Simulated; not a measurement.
# Sr2CuIO2, a composed functional: a self-consistent calculation at fixed positions

Program: an electronic-structure code (development build), plane waves with its own PAW datasets. The cell is a known structure type with other elements put in, then strained and with its atoms displaced. It was generated, and needn't be a real material.

## Input

Lengths are in Å, energies in eV and positions fractional. Keys for the starting density, mixing and convergence are left out.

```yaml
crystal:
  lattice:
    - [4.346307, -0.010037, -0.005378]
    - [-2.181846, 3.769569, -0.004148]
    - [-2.18837, 1.241785, 9.957955]
  atoms:
    - { symbol: Sr, position: [0.705516, 0.23329, 0.239059], spin: 0.0 }
    - { symbol: Sr, position: [0.201266, 0.734936, 0.74322], spin: 0.0 }
    - { symbol: Cu, position: [0.507028, 0.460124, 0.493352], spin: 1.0 }
    - { symbol: I, position: [0.063061, 0.00247, 0.018015], spin: 0.0 }
    - { symbol: O, position: [0.436856, 0.578956, 0.322641], spin: 0.0 }
    - { symbol: O, position: [0.503959, 0.408277, 0.694017], spin: 0.0 }
kpoints:
  mp_grid: { grid: [3, 3, 1], shift: [0, 0, 0] }
magnetization:
  spin_polarized: true
scf:
  occupations: { method: gaussian, width: 0.0629 }
hamiltonian:
  pseudopotentials: { kind: paw }
  xc:
    exchange: pbe
    correlation: pbe
    exx: { coeff: 0.183, omega: 0.121 }
basis:
  ecutwfc: 420
```

## Result

The hybrid ran on the mesh above. Its free energy and density were then corrected to a 5×5×2 mesh, by adding the change that a PBE run showed between the two meshes.

- Free energy: -22373.5138 eV per cell, -3728.9190 eV per atom (its zero depends on the PAW datasets)
- Valence electrons: 68
- k-points at the start of the run: 5
- Spin: collinear, with every site's spin moment under 0.01 μB

Electrons near each atom are the smooth valence density's integral over a sphere (radii in Å: Sr 1.40, Cu 1.40, I 1.40, O 0.95). The spheres may overlap, only waves up to 11 Å⁻¹ are summed, and the values aren't ionic charges.

| Atom | Electrons |
|---|---|
| Sr 1 | 8.00 |
| Sr 2 | 7.98 |
| Cu 3 | 19.02 |
| I 4 | 15.19 |
| O 5 | 5.68 |
| O 6 | 5.59 |

Long-wave Fourier components of the smooth valence density, as its integral over the cell times exp(-iG·r), in electrons:

| h k l | d, Å | Re | Im |
|---|---|---|---|
| 0 0 1 | 9.957 | -6.88 | -2.34 |
| 0 0 2 | 4.979 | 8.65 | -2.48 |
| 1 -1 -1 | 3.742 | -13.1 | 0.11 |
| 0 1 0 | 3.737 | -12.2 | -4.49 |
| 1 0 0 | 3.725 | -14.6 | -5.74 |
| 1 -1 0 | 3.657 | 22.3 | -10.1 |
| 0 1 1 | 3.647 | 23.8 | 1.12 |
| 1 0 -1 | 3.647 | 21.7 | -5.90 |
| 1 -1 -2 | 3.367 | 35.4 | -6.51 |
| 0 1 -1 | 3.366 | 35.2 | 4.60 |
| 1 0 1 | 3.351 | 36.6 | -1.66 |
| 0 0 3 | 3.319 | 3.96 | -7.15 |
| 1 -1 1 | 3.189 | -1.75 | -1.02 |
| 1 0 -2 | 3.186 | 0.18 | 1.46 |

This state isn't known to be the ground state.
